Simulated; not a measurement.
# SmNi2Ge2, PBE: a self-consistent calculation at fixed positions

Program: an electronic-structure code (development build), plane waves with its own PAW datasets. The cell is a known structure type with other elements put in, then strained and with its atoms displaced. It was generated, and needn't be a real material.

## Input

Lengths are in Å, energies in eV and positions fractional. Keys for the starting density, mixing and convergence are left out.

```yaml
crystal:
  lattice:
    - [0.045358, 4.199654, -0.048024]
    - [4.182364, 0.045358, -0.010302]
    - [2.125958, 2.178898, -4.989803]
  atoms:
    - { symbol: Sm, position: [0.987638, 0.995964, 0.985484] }
    - { symbol: Ni, position: [0.742467, 0.262205, 0.497746] }
    - { symbol: Ni, position: [0.262394, 0.724453, 0.519348] }
    - { symbol: Ge, position: [0.347071, 0.336377, 0.288181] }
    - { symbol: Ge, position: [0.612699, 0.66386, 0.742486] }
kpoints:
  mp_grid: { grid: [5, 5, 4], shift: [0.5, 0.5, 0.0] }
magnetization:
  spin_polarized: false
scf:
  occupations: { method: fermi_dirac }
  lower_state_search: "off"
hamiltonian:
  pseudopotentials: { kind: paw }
  xc: pbe
basis:
  ecutwfc: 420
```

## Result

- Free energy: -28512.5456 eV per cell, -5702.5091 eV per atom (its zero depends on the PAW datasets)
- Energy extrapolated to zero smearing: -28512.1065 eV per cell
- Valence electrons: 80
- k-points at the start of the run: 51
- Spin: not polarised

Electrons near each atom are the smooth valence density's integral over a sphere (radii in Å: Sm 1.40, Ni 1.38, Ge 1.40). The spheres may overlap, only waves up to 11 Å⁻¹ are summed, and the values aren't ionic charges.

| Atom | Electrons |
|---|---|
| Sm 1 | 13.65 |
| Ni 2 | 17.84 |
| Ni 3 | 17.84 |
| Ge 4 | 13.21 |
| Ge 5 | 13.26 |

Long-wave Fourier components of the smooth valence density, as the integral over the cell of the density times exp(-iG·r), in electrons:

| h k l | d, Å | Re | Im |
|---|---|---|---|
| 0 0 1 | 4.960 | -23.3 | 3.19 |
| 1 0 1 | 3.898 | 0.49 | 1.12 |
| 0 1 1 | 3.860 | -4.80 | 2.89 |
| 0 1 0 | 3.847 | -4.24 | 0.14 |
| 1 0 0 | 3.835 | -5.89 | -0.99 |
| 1 1 1 | 2.995 | 0.29 | 2.98 |
| 1 -1 0 | 2.931 | 0.47 | 4.36 |
| 1 0 2 | 2.627 | 17.5 | 1.55 |
| 0 1 2 | 2.599 | 20.5 | -1.01 |
| 0 1 -1 | 2.588 | 28.2 | 1.52 |
| 1 1 2 | 2.586 | 32.1 | 0.02 |
| 1 0 -1 | 2.569 | 21.4 | 3.12 |
| 1 1 0 | 2.542 | 27.0 | 0.76 |
| 1 -1 1 | 2.538 | 25.3 | -1.84 |

This state isn't known to be the ground state. Spin polarisation was switched off, and a magnetic state may lie much lower.
